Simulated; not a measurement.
# Cu4Y2, PBE: a self-consistent calculation at fixed positions

Program: an electronic-structure code (development build), plane waves with its own PAW datasets. The cell is a crystal's, with a point defect. It was generated, and needn't be a real material.

## Input

Lengths are in Å, energies in eV and positions fractional. Keys for the starting density, mixing and convergence are left out.

```yaml
crystal:
  lattice:
    - [2.876974, 0.009966, 4.087073]
    - [2.905499, -0.006543, -4.107296]
    - [1.455334, 4.378571, -2.044811]
  atoms:
    - { symbol: Cu, position: [0.484279, 0.166426, 0.652675] }
    - { symbol: Cu, position: [0.004399, 0.672387, 0.655927] }
    - { symbol: Cu, position: [0.001802, 0.307858, 0.345085] }
    - { symbol: "Y", position: [0.506829, 0.825918, 0.325572] }
    - { symbol: "Y", position: [0.01915, 0.033779, 0.981033] }
    - { symbol: Cu, position: [0.506723, 0.482563, 0.020432] }
kpoints:
  mp_grid: { grid: [4, 4, 4], shift: [0.5, 0.0, 0.0] }
magnetization:
  spin_polarized: false
scf:
  occupations: { method: fermi_dirac }
  lower_state_search: "off"
hamiltonian:
  pseudopotentials: { kind: paw }
  xc: pbe
basis:
  ecutwfc: 420
```

## Result

- Free energy: -34197.8941 eV per cell, -5699.6490 eV per atom (its zero depends on the PAW datasets)
- Energy extrapolated to zero smearing: -34197.8420 eV per cell
- Valence electrons: 98
- k-points at the start of the run: 32
- Spin: not polarised

Electrons near each atom are the smooth valence density's integral over a sphere (radii in Å: Cu 1.40, Y 1.40). The spheres may overlap, only waves up to 11 Å⁻¹ are summed, and the values aren't ionic charges.

| Atom | Electrons |
|---|---|
| Cu 1 | 18.47 |
| Cu 2 | 18.46 |
| Cu 3 | 18.49 |
| Y 4 | 9.08 |
| Y 5 | 9.08 |
| Cu 6 | 18.45 |

Long-wave Fourier components of the smooth valence density, as its integral over the cell times exp(-iG·r), in electrons:

| h k l | d, Å | Re | Im |
|---|---|---|---|
| 1 0 0 | 4.709 | 0.04 | -2.22 |
| 0 0 1 | 4.382 | -7.70 | 5.83 |
| 0 1 0 | 4.172 | -11.3 | -12.0 |
| 0 1 1 | 4.167 | -15.3 | 7.65 |
| 1 -1 0 | 3.717 | -0.39 | -9.21 |
| 1 -1 -1 | 3.706 | -6.03 | 9.23 |
| 1 0 1 | 3.213 | -13.2 | -3.59 |
| 1 0 -1 | 3.203 | -16.8 | 5.62 |
| 1 1 1 | 2.747 | -3.44 | -11.7 |
| 1 1 0 | 2.745 | -3.42 | 6.21 |
| 0 1 -1 | 2.488 | -0.23 | -1.72 |
| 0 1 2 | 2.485 | 0.29 | 0.73 |
| 1 -2 -1 | 2.476 | -0.30 | -0.55 |
| 1 -1 1 | 2.383 | 57.8 | -2.70 |

This state isn't known to be the ground state.
